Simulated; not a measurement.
# Pb4O4H2I, r2SCAN: a self-consistent calculation at fixed positions

Program: an electronic-structure code (development build), plane waves with its own PAW datasets. The cell is a crystal's, with a point defect. It was generated, and needn't be a real material.

## Input

Lengths are in Å, energies in eV and positions fractional. Keys for the starting density, mixing and convergence are left out.

```yaml
crystal:
  lattice:
    - [0.003202, 4.183727, -0.018769]
    - [6.995919, -2.086506, 0.030671]
    - [3.420447, 0.043723, -8.808831]
  atoms:
    - { symbol: Pb, position: [0.642285, 0.304785, 0.460654] }
    - { symbol: Pb, position: [0.363568, 0.700549, 0.533331] }
    - { symbol: Pb, position: [0.658309, 0.328691, 0.850238] }
    - { symbol: Pb, position: [0.331753, 0.670054, 0.13651] }
    - { symbol: O, position: [0.764398, 0.510877, 0.615715] }
    - { symbol: O, position: [0.261965, 0.49486, 0.397053] }
    - { symbol: O, position: [0.726261, 0.468301, 0.175592] }
    - { symbol: O, position: [0.246866, 0.515309, 0.830057] }
    - { symbol: H, position: [0.704326, 0.384399, 0.124854] }
    - { symbol: H, position: [0.314753, 0.623332, 0.881621] }
    - { symbol: I, position: [0.493799, 0.969893, 0.773133] }
kpoints:
  mp_grid: { grid: [5, 3, 2], shift: [0.5, 0.0, 0.5] }
magnetization:
  spin_polarized: false
scf:
  occupations: { method: gaussian, width: 0.1761 }
  lower_state_search: "off"
hamiltonian:
  pseudopotentials: { kind: paw }
  xc: r2scan
basis:
  ecutwfc: 500
```

## Result

- Free energy: -57516.0779 eV per cell, -5228.7344 eV per atom (its zero depends on the PAW datasets)
- Energy extrapolated to zero smearing: -57516.0616 eV per cell
- Valence electrons: 99
- k-points at the start of the run: 15
- Spin: not polarised

Electrons near each atom are the smooth valence density's integral over a sphere (radii in Å: Pb 1.40, O 0.95, H 0.66, I 1.40). The spheres may overlap, only waves up to 11 Å⁻¹ are summed, and the values aren't ionic charges.

| Atom | Electrons |
|---|---|
| Pb 1 | 11.88 |
| Pb 2 | 11.88 |
| Pb 3 | 12.02 |
| Pb 4 | 11.88 |
| O 5 | 5.66 |
| O 6 | 5.64 |
| O 7 | 5.90 |
| O 8 | 5.77 |
| H 9 | 1.30 |
| H 10 | 0.91 |
| I 11 | 15.22 |

Long-wave Fourier components of the smooth valence density, as its integral over the cell times exp(-iG·r), in electrons:

| h k l | d, Å | Re | Im |
|---|---|---|---|
| 0 0 1 | 8.819 | -8.94 | 16.1 |
| 0 1 0 | 6.531 | -28.2 | 2.57 |
| 0 1 1 | 6.478 | 10.9 | 14.7 |
| 0 1 -1 | 4.528 | 0.09 | -12.2 |
| 0 1 2 | 4.475 | 11.1 | 3.28 |
| 0 0 2 | 4.410 | -2.82 | 4.08 |
| 1 -1 0 | 3.986 | -32.8 | 1.60 |
| 1 0 0 | 3.982 | -35.5 | -0.63 |
| 1 0 1 | 3.802 | -2.16 | -12.0 |
| 1 -1 -1 | 3.778 | -3.02 | 12.6 |
| 1 -1 1 | 3.502 | 4.12 | -11.1 |
| 0 2 1 | 3.498 | -3.03 | 11.1 |
| 1 0 -1 | 3.478 | 7.78 | 9.64 |
| 0 2 0 | 3.265 | 7.06 | 5.05 |

This state isn't known to be the ground state.
